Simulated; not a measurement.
# CuCrS2, B3LYP5: a self-consistent calculation at fixed positions

Program: an electronic-structure code (development build), plane waves with its own PAW datasets. The cell is strained, with displaced atoms. It was generated, and needn't be a real material.

## Input

Lengths are in Å, energies in eV and positions fractional. Keys for the starting density, mixing and convergence are left out.

```yaml
crystal:
  lattice:
    - [1.754397, 3.032643, 0.001621]
    - [-1.743365, 3.026274, -0.00399]
    - [0.00635, -2.022083, 6.266883]
  atoms:
    - { symbol: Cu, position: [0.173443, 0.095586, 0.435095], spin: 1.0 }
    - { symbol: Cr, position: [0.962488, 0.015578, 0.00458], spin: -3.0 }
    - { symbol: S, position: [0.305137, 0.371383, 0.820715], spin: 0.0 }
    - { symbol: S, position: [0.737961, 0.788302, 0.176261], spin: 0.0 }
kpoints:
  mp_grid: { grid: [6, 6, 3], shift: [0, 0, 0] }
magnetization:
  spin_polarized: true
scf:
  occupations: { method: fermi_dirac, width: 0.0863 }
hamiltonian:
  pseudopotentials: { kind: paw }
  xc: b3lyp5
basis:
  ecutwfc: 420
```

## Result

- Free energy: -11820.8829 eV per cell, -2955.2207 eV per atom (its zero depends on the PAW datasets)
- Energy extrapolated to zero smearing: -11820.8829 eV per cell
- Valence electrons: 45
- k-points at the start of the run: 56
- Spin: collinear
- Total spin moment of the cell: about -3.0 μB

Electrons near each atom are the smooth valence density's integral over a sphere (radii in Å: Cu 1.40, Cr 1.40, S 1.32). The spheres may overlap, only waves up to 11 Å⁻¹ are summed, and the values aren't ionic charges. The spin moments are the program's own, from other spheres that don't overlap.

| Atom | Electrons | Spin moment, μB |
|---|---|---|
| Cu 1 | 18.30 | -0.03 |
| Cr 2 | 14.14 | -2.36 |
| S 3 | 5.66 | 0.00 |
| S 4 | 5.77 | 0.00 |

Long-wave Fourier components of the smooth valence density, as the integral over the cell of the density times exp(-iG·r), in electrons:

| h k l | d, Å | Re | Im |
|---|---|---|---|
| 0 0 1 | 6.266 | 0.65 | -7.29 |
| 0 0 2 | 3.133 | 16.3 | 10.2 |
| 1 0 0 | 2.996 | 14.8 | -10.6 |
| 1 1 -1 | 2.991 | 16.6 | 14.1 |
| 0 1 0 | 2.985 | 20.2 | -8.51 |
| 1 0 -1 | 2.885 | 2.96 | 17.5 |
| 1 1 0 | 2.883 | 3.79 | -10.3 |
| 0 1 -1 | 2.882 | -2.80 | 14.0 |
| 1 0 1 | 2.552 | 0.68 | 9.83 |
| 1 1 -2 | 2.547 | 0.05 | -8.42 |
| 0 1 1 | 2.540 | -2.45 | 0.15 |
| 0 1 -2 | 2.360 | 8.16 | -12.1 |
| 1 0 -2 | 2.358 | 1.22 | -9.55 |
| 1 1 1 | 2.358 | 2.06 | 14.8 |

This state isn't known to be the ground state. A hybrid can settle in a wrong state on a partly filled d or f shell, so these values are doubtful.
